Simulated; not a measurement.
# Cl6Ga2, revPBE: a self-consistent calculation at fixed positions

Program: an electronic-structure code (development build), plane waves with its own PAW datasets. The cell is strained, with displaced atoms. It was generated, and needn't be a real material.

## Input

Lengths are in Å, energies in eV and positions fractional. Keys for the starting density, mixing and convergence are left out.

```yaml
crystal:
  lattice:
    - [-0.048243, 7.400103, 0.036131]
    - [5.968796, -3.742095, -0.165686]
    - [-1.734526, 3.682969, -5.71812]
  atoms:
    - { symbol: Cl, position: [0.722351, 0.981245, 0.004839] }
    - { symbol: Cl, position: [0.215351, 0.972769, 0.049557] }
    - { symbol: Cl, position: [0.297347, 0.189099, 0.563612] }
    - { symbol: Cl, position: [0.673058, 0.800274, 0.407314] }
    - { symbol: Cl, position: [0.169089, 0.538595, 0.175455] }
    - { symbol: Cl, position: [0.834589, 0.458606, 0.768642] }
    - { symbol: Ga, position: [0.372436, 0.955118, 0.203079] }
    - { symbol: Ga, position: [0.624421, 0.077252, 0.730911] }
kpoints:
  mp_grid: { grid: [3, 3, 3], shift: [0.5, 0.0, 0.5] }
magnetization:
  spin_polarized: false
scf:
  occupations: { method: fermi_dirac }
  lower_state_search: "off"
hamiltonian:
  pseudopotentials: { kind: paw }
  xc: revpbe
basis:
  ecutwfc: 420
```

## Result

- Free energy: -14074.4526 eV per cell, -1759.3066 eV per atom (its zero depends on the PAW datasets)
- Energy extrapolated to zero smearing: -14074.4517 eV per cell
- Valence electrons: 68
- k-points at the start of the run: 14
- Spin: not polarised

Electrons near each atom are the smooth valence density's integral over a sphere (radii in Å: Cl 1.28, Ga 1.40). The spheres may overlap, only waves up to 11 Å⁻¹ are summed, and the values aren't ionic charges.

| Atom | Electrons |
|---|---|
| Cl 1 | 6.22 |
| Cl 2 | 6.31 |
| Cl 3 | 6.20 |
| Cl 4 | 6.16 |
| Cl 5 | 6.17 |
| Cl 6 | 6.14 |
| Ga 7 | 12.52 |
| Ga 8 | 11.82 |

Long-wave Fourier components of the smooth valence density, as its integral over the cell times exp(-iG·r), in electrons:

| h k l | d, Å | Re | Im |
|---|---|---|---|
| 1 -1 1 | 5.847 | -10.2 | -2.55 |
| 1 0 0 | 5.818 | -14.3 | -0.77 |
| 0 0 1 | 5.777 | 6.22 | -2.06 |
| 0 1 0 | 5.739 | 24.6 | -0.45 |
| 1 -1 0 | 5.220 | -19.8 | -1.46 |
| 1 0 1 | 5.137 | -17.1 | -3.36 |
| 0 1 -1 | 4.739 | -9.51 | 6.53 |
| 2 -1 1 | 3.700 | 26.5 | 8.84 |
| 0 1 1 | 3.624 | 18.2 | 0.80 |
| 1 0 -1 | 3.511 | 20.8 | -3.47 |
| 1 -2 1 | 3.506 | -13.8 | -1.78 |
| 1 -1 2 | 3.498 | 18.2 | 11.1 |
| 1 1 0 | 3.469 | -17.4 | -0.28 |
| 2 -2 1 | 3.132 | 1.77 | 6.20 |

This state isn't known to be the ground state.
